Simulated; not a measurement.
# Ba2P2Ag2, CAM-B3LYP: a self-consistent calculation at fixed positions

Program: an electronic-structure code (development build), plane waves with its own PAW datasets. The cell is strained, with displaced atoms. It was generated, and needn't be a real material.

## Input

Lengths are in Å, energies in eV and positions fractional. Keys for the starting density, mixing and convergence are left out.

```yaml
crystal:
  lattice:
    - [2.210074, 3.88494, 0.01791]
    - [-2.240482, 3.902497, -0.00656]
    - [0.048047, 0.012867, 8.846071]
  atoms:
    - { symbol: Ba, position: [0.988478, 0.001757, 0.996167] }
    - { symbol: Ba, position: [0.998926, 0.999488, 0.497314] }
    - { symbol: P, position: [0.320794, 0.344608, 0.251894] }
    - { symbol: P, position: [0.661648, 0.660236, 0.736251] }
    - { symbol: Ag, position: [0.33657, 0.341477, 0.75335] }
    - { symbol: Ag, position: [0.666222, 0.681164, 0.244792] }
kpoints:
  mp_grid: { grid: [3, 3, 1], shift: [0, 0, 0] }
magnetization:
  spin_polarized: false
scf:
  occupations: { method: fermi_dirac }
hamiltonian:
  pseudopotentials: { kind: paw }
  xc: cam_b3lyp
basis:
  ecutwfc: 420
```

## Result

The hybrid ran on the mesh above. Its free energy and density were then corrected to a 5×5×2 mesh, by adding the change that a BLYP run showed between the two meshes.

- Free energy: -28691.8239 eV per cell, -4781.9706 eV per atom (its zero depends on the PAW datasets)
- Valence electrons: 68
- k-points at the start of the run: 5
- Spin: not polarised

Electrons near each atom are the smooth valence density's integral over a sphere (radii in Å: Ba 1.40, P 1.39, Ag 1.40). The spheres may overlap, only waves up to 11 Å⁻¹ are summed, and the values aren't ionic charges.

| Atom | Electrons |
|---|---|
| Ba 1 | 7.35 |
| Ba 2 | 7.36 |
| P 3 | 4.55 |
| P 4 | 4.55 |
| Ag 5 | 18.21 |
| Ag 6 | 18.21 |

Long-wave Fourier components of the smooth valence density, as the integral over the cell of the density times exp(-iG·r), in electrons:

| h k l | d, Å | Re | Im |
|---|---|---|---|
| 0 0 1 | 8.846 | 0.50 | 0.05 |
| 0 0 2 | 4.423 | -26.2 | -0.38 |
| 1 1 0 | 3.894 | -7.63 | 1.44 |
| 0 1 0 | 3.877 | -7.37 | 1.02 |
| 1 0 0 | 3.851 | -7.81 | 0.37 |
| 1 1 1 | 3.568 | -20.0 | 2.46 |
| 0 1 -1 | 3.562 | -20.5 | 1.59 |
| 1 1 -1 | 3.560 | 19.4 | -1.85 |
| 1 0 1 | 3.545 | 19.4 | -0.15 |
| 0 1 1 | 3.540 | 20.0 | -1.71 |
| 1 0 -1 | 3.517 | -19.9 | 0.69 |
| 0 0 3 | 2.949 | -1.59 | 0.08 |
| 0 1 -2 | 2.927 | 18.9 | -1.34 |
| 1 1 2 | 2.927 | 19.2 | -0.12 |

This state isn't known to be the ground state.
